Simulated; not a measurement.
# Th2O2Te2, PBE0: a self-consistent calculation at fixed positions

Program: an electronic-structure code (development build), plane waves with its own PAW datasets. The cell is strained, with displaced atoms. It was generated, and needn't be a real material.

## Input

Lengths are in Å, energies in eV and positions fractional. Keys for the starting density, mixing and convergence are left out.

```yaml
crystal:
  lattice:
    - [4.145624, -0.024181, 0.047363]
    - [-0.024181, 4.127561, -0.062861]
    - [0.086824, -0.115235, 7.370798]
  atoms:
    - { symbol: Th, position: [0.9746, 0.538993, 0.156092] }
    - { symbol: Th, position: [0.475965, 0.95586, 0.833528] }
    - { symbol: O, position: [0.050342, 0.990812, 0.028367] }
    - { symbol: O, position: [0.507242, 0.450006, 0.05297] }
    - { symbol: Te, position: [0.024429, 0.430282, 0.618188] }
    - { symbol: Te, position: [0.507232, 0.969079, 0.356015] }
kpoints:
  mp_grid: { grid: [3, 3, 2], shift: [0, 0, 0] }
magnetization:
  spin_polarized: false
scf:
  occupations: { method: cold, width: 0.0199 }
hamiltonian:
  pseudopotentials: { kind: paw }
  xc: pbe0
basis:
  ecutwfc: 420
```

## Result

The hybrid ran on the mesh above. Its free energy and density were then corrected to a 4×4×3 mesh, by adding the change that a PBE run showed between the two meshes.

- Free energy: -41575.8906 eV per cell, -6929.3151 eV per atom (its zero depends on the PAW datasets)
- Valence electrons: 68
- k-points at the start of the run: 10
- Spin: not polarised

Electrons near each atom are the smooth valence density's integral over a sphere (radii in Å: Th 1.40, O 0.95, Te 1.40). The spheres may overlap, only waves up to 11 Å⁻¹ are summed, and the values aren't ionic charges.

| Atom | Electrons |
|---|---|
| Th 1 | 8.80 |
| Th 2 | 8.43 |
| O 3 | 5.85 |
| O 4 | 5.82 |
| Te 5 | 14.21 |
| Te 6 | 14.34 |

Long-wave Fourier components of the smooth valence density, as its integral over the cell times exp(-iG·r), in electrons:

| h k l | d, Å | Re | Im |
|---|---|---|---|
| 0 0 1 | 7.367 | 1.58 | -4.27 |
| 1 0 0 | 4.145 | -0.36 | -2.59 |
| 0 1 0 | 4.126 | 1.02 | -0.77 |
| 0 0 2 | 3.683 | 2.04 | -5.48 |
| 1 0 1 | 3.648 | 1.92 | 7.58 |
| 0 1 -1 | 3.648 | -3.61 | 8.24 |
| 1 0 -1 | 3.577 | -3.55 | -8.31 |
| 0 1 1 | 3.554 | 4.83 | -3.68 |
| 1 -1 0 | 2.941 | -15.2 | 3.09 |
| 1 1 0 | 2.908 | -16.0 | -5.05 |
| 0 1 -2 | 2.791 | 3.89 | -25.4 |
| 1 0 2 | 2.785 | 2.42 | -23.0 |
| 1 -1 1 | 2.768 | 11.2 | -8.90 |
| 1 0 -2 | 2.722 | 4.66 | 19.8 |

This state isn't known to be the ground state.
